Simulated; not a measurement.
# O10Sr2CsTa3, r2SCAN: a self-consistent calculation at fixed positions

Program: an electronic-structure code (development build), plane waves with its own PAW datasets. The cell is strained, with displaced atoms. It was generated, and needn't be a real material.

## Input

Lengths are in Å, energies in eV and positions fractional. Keys for the starting density, mixing and convergence are left out.

```yaml
crystal:
  lattice:
    - [3.86175066, -0.01070973, -0.0223511]
    - [-0.01070973, 3.84588997, -0.01143693]
    - [-0.08905986, -0.04557141, 15.39122876]
  atoms:
    - { symbol: O, position: [0.99956241, 0.49760549, 0.25518789] }
    - { symbol: O, position: [0.50168525, 0.99889884, 0.25778176] }
    - { symbol: O, position: [0.00155148, 0.50271776, 0.74296432] }
    - { symbol: O, position: [0.49558233, 0.99736561, 0.74242578] }
    - { symbol: Sr, position: [0.49797309, 0.50313197, 0.14530724] }
    - { symbol: Sr, position: [0.49881741, 0.50338009, 0.85559685] }
    - { symbol: O, position: [0.00109058, 0.00071866, 0.39567257] }
    - { symbol: O, position: [0.00149953, 0.00371669, 0.60402537] }
    - { symbol: Cs, position: [0.50157278, 0.50088681, 0.49946805] }
    - { symbol: Ta, position: [0.00067368, 0.0046988, 0.28476516] }
    - { symbol: Ta, position: [0.99748294, 0.00271347, 0.71585158] }
    - { symbol: O, position: [0.99797995, 0.99768188, 0.12767061] }
    - { symbol: O, position: [0.99777493, 0.00132757, 0.87249691] }
    - { symbol: O, position: [0.99961272, 0.49821189, 8.57e-06] }
    - { symbol: O, position: [0.50015589, 0.99590541, 0.99927022] }
    - { symbol: Ta, position: [0.99774582, 0.99967945, 0.00057672] }
kpoints:
  mp_grid: { grid: [5, 5, 2], shift: [0.0, 0.5, 0.5] }
magnetization:
  spin_polarized: false
scf:
  occupations: { method: fermi_dirac }
  lower_state_search: "off"
hamiltonian:
  pseudopotentials: { kind: paw }
  xc: r2scan
basis:
  ecutwfc: 500
```

## Result

- Free energy: -48339.5678 eV per cell, -3021.2230 eV per atom (its zero depends on the PAW datasets)
- Energy extrapolated to zero smearing: -48339.5678 eV per cell
- Valence electrons: 128
- k-points at the start of the run: 25
- Spin: not polarised

Electrons near each atom are the smooth valence density's integral over a sphere (radii in Å: O 0.95, Sr 1.40, Cs 1.40, Ta 1.40). The spheres may overlap, only waves up to 11 Å⁻¹ are summed, and the values aren't ionic charges.

| Atom | Electrons |
|---|---|
| O 1 | 5.87 |
| O 2 | 5.87 |
| O 3 | 5.87 |
| O 4 | 5.87 |
| Sr 5 | 8.08 |
| Sr 6 | 8.07 |
| O 7 | 5.86 |
| O 8 | 5.84 |
| Cs 9 | 6.69 |
| Ta 10 | 12.39 |
| Ta 11 | 12.36 |
| O 12 | 5.78 |
| O 13 | 5.78 |
| O 14 | 5.91 |
| O 15 | 5.90 |
| Ta 16 | 12.32 |

Long-wave Fourier components of the smooth valence density, as the integral over the cell of the density times exp(-iG·r), in electrons:

| h k l | d, Å | Re | Im |
|---|---|---|---|
| 0 0 1 | 15.390 | 20.1 | -0.08 |
| 0 0 2 | 7.695 | -15.0 | 0.00 |
| 0 0 3 | 5.130 | 12.1 | 0.01 |
| 1 0 0 | 3.861 | 28.7 | 0.08 |
| 0 0 4 | 3.848 | 23.8 | 0.27 |
| 0 1 0 | 3.846 | 28.6 | 0.00 |
| 1 0 -1 | 3.756 | 0.71 | 0.19 |
| 0 1 -1 | 3.736 | 0.76 | 0.39 |
| 1 0 1 | 3.735 | 0.88 | 0.14 |
| 0 1 1 | 3.726 | 0.41 | 0.45 |
| 1 0 -2 | 3.467 | -4.94 | 0.42 |
| 0 1 -2 | 3.448 | -4.95 | 0.07 |
| 1 0 2 | 3.435 | -4.90 | -0.01 |
| 0 1 2 | 3.432 | -4.78 | 0.34 |

This state isn't known to be the ground state.
